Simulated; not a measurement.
# Fe2F5Sr3Br2, a composed functional: a self-consistent calculation at fixed positions

Program: an electronic-structure code (development build), plane waves with its own PAW datasets. The cell is a known structure type with other elements put in, at an estimated volume. It was generated, and needn't be a real material.

## Input

Lengths are in Å, energies in eV and positions fractional. Keys for the starting density, mixing and convergence are left out.

```yaml
crystal:
  lattice:
    - [0.0, 3.996686, 0.0]
    - [3.996686, 0.0, 0.0]
    - [1.998343, 1.998343, -12.842405]
  atoms:
    - { symbol: Fe, position: [0.42647, 0.42647, 0.14706] }
    - { symbol: Fe, position: [0.57353, 0.57353, 0.85294] }
    - { symbol: F, position: [0.08382, 0.58382, 0.83236] }
    - { symbol: F, position: [0.58382, 0.08382, 0.83236] }
    - { symbol: F, position: [0.91618, 0.41618, 0.16764] }
    - { symbol: F, position: [0.41618, 0.91618, 0.16764] }
    - { symbol: Sr, position: [0.14647, 0.14647, 0.70706] }
    - { symbol: Sr, position: [0.85353, 0.85353, 0.29294] }
    - { symbol: Br, position: [0.29987, 0.29987, 0.40026] }
    - { symbol: Br, position: [0.70013, 0.70013, 0.59974] }
    - { symbol: Sr, position: [0.0, 0.0, 0.0] }
    - { symbol: F, position: [0.5, 0.5, 0.0] }
kpoints:
  mp_grid: { grid: [5, 5, 2], shift: [0.5, 0.5, 0.5] }
magnetization:
  spin_polarized: false
scf:
  occupations: { method: fermi_dirac, width: 0.1149 }
  lower_state_search: "off"
hamiltonian:
  pseudopotentials: { kind: paw }
  xc: { exchange: rpbe, correlation: lyp }
basis:
  ecutwfc: 420
```

## Result

- Free energy: -29264.5564 eV per cell, -2438.7130 eV per atom (its zero depends on the PAW datasets)
- Energy extrapolated to zero smearing: -29264.3835 eV per cell
- Valence electrons: 111
- k-points at the start of the run: 15
- Spin: not polarised

Electrons near each atom are the smooth valence density's integral over a sphere (radii in Å: Fe 1.40, F 0.96, Sr 1.40, Br 1.40). The spheres may overlap, only waves up to 11 Å⁻¹ are summed, and the values aren't ionic charges.

| Atom | Electrons |
|---|---|
| Fe 1 | 16.23 |
| Fe 2 | 16.23 |
| F 3 | 6.77 |
| F 4 | 6.77 |
| F 5 | 6.77 |
| F 6 | 6.77 |
| Sr 7 | 8.05 |
| Sr 8 | 8.05 |
| Br 9 | 6.17 |
| Br 10 | 6.17 |
| Sr 11 | 8.01 |
| F 12 | 6.81 |

Long-wave Fourier components of the smooth valence density, as its integral over the cell times exp(-iG·r), in electrons:

| h k l | d, Å | Re | Im |
|---|---|---|---|
| 0 0 1 | 12.842 | 33.0 | 0.00 |
| 0 0 2 | 6.421 | -17.1 | 0.00 |
| 0 0 3 | 4.281 | -25.2 | 0.00 |
| 0 1 0 | 3.949 | -18.9 | 0.00 |
| 0 1 1 | 3.949 | -18.9 | 0.00 |
| 1 0 0 | 3.949 | -18.9 | 0.00 |
| 1 0 1 | 3.949 | -18.9 | 0.00 |
| 0 1 2 | 3.622 | -9.08 | 0.00 |
| 0 1 -1 | 3.622 | -9.08 | 0.00 |
| 1 0 2 | 3.622 | -9.08 | 0.00 |
| 1 0 -1 | 3.622 | -9.08 | 0.00 |
| 0 0 4 | 3.211 | -20.9 | 0.00 |
| 0 1 3 | 3.154 | 7.84 | 0.00 |
| 0 1 -2 | 3.154 | 7.84 | 0.00 |

This state isn't known to be the ground state.
